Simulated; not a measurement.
# ZrP, r2SCAN: a self-consistent calculation at fixed positions

Program: an electronic-structure code (development build), plane waves with its own PAW datasets. The cell matches entry 9008780 of the Crystallography Open Database, at 0.982 times its volume per atom.

## Input

Lengths are in Å, energies in eV and positions fractional. Keys for the starting density, mixing and convergence are left out.

```yaml
crystal:
  lattice:
    - [0.0, 2.618649, 2.618649]
    - [2.618649, 0.0, 2.618649]
    - [2.618649, 2.618649, 0.0]
  atoms:
    - { symbol: Zr, position: [0.0, 0.0, 0.0] }
    - { symbol: P, position: [0.5, 0.5, 0.5] }
kpoints:
  mp_grid: { grid: [6, 6, 6], shift: [0.0, 0.0, 0.0] }
magnetization:
  spin_polarized: false
scf:
  occupations: { method: fermi_dirac }
  lower_state_search: "off"
hamiltonian:
  pseudopotentials: { kind: paw }
  xc: r2scan
basis:
  ecutwfc: 500
```

## Result

- Free energy: -4957.2290 eV per cell, -2478.6145 eV per atom (its zero depends on the PAW datasets)
- Energy extrapolated to zero smearing: -4957.2090 eV per cell
- Valence electrons: 17
- k-points at the start of the run: 16
- Spin: not polarised

Electrons near each atom are the smooth valence density's integral over a sphere (radii in Å: Zr 1.40, P 1.39). The spheres may overlap, only waves up to 11 Å⁻¹ are summed, and the values aren't ionic charges.

| Atom | Electrons |
|---|---|
| Zr 1 | 10.12 |
| P 2 | 4.98 |

Long-wave Fourier components of the smooth valence density, as its integral over the cell times exp(-iG·r), in electrons:

| h k l | d, Å | Re | Im |
|---|---|---|---|
| 0 1 0 | 3.024 | 4.06 | 0.00 |
| 1 0 0 | 3.024 | 4.06 | 0.00 |
| 1 1 1 | 3.024 | 4.06 | 0.00 |
| 0 0 1 | 3.024 | 4.06 | 0.00 |
| 0 1 1 | 2.619 | 6.22 | 0.00 |
| 1 0 1 | 2.619 | 6.22 | 0.00 |
| 1 1 0 | 2.619 | 6.22 | 0.00 |
| 1 2 1 | 1.852 | 2.76 | 0.00 |
| 2 1 1 | 1.852 | 2.76 | 0.00 |
| 0 1 -1 | 1.852 | 2.76 | 0.00 |
| 1 0 -1 | 1.852 | 2.76 | 0.00 |
| 1 1 2 | 1.852 | 2.76 | 0.00 |
| 1 -1 0 | 1.852 | 2.76 | 0.00 |
| 0 2 1 | 1.579 | 1.92 | 0.00 |

This state isn't known to be the ground state.
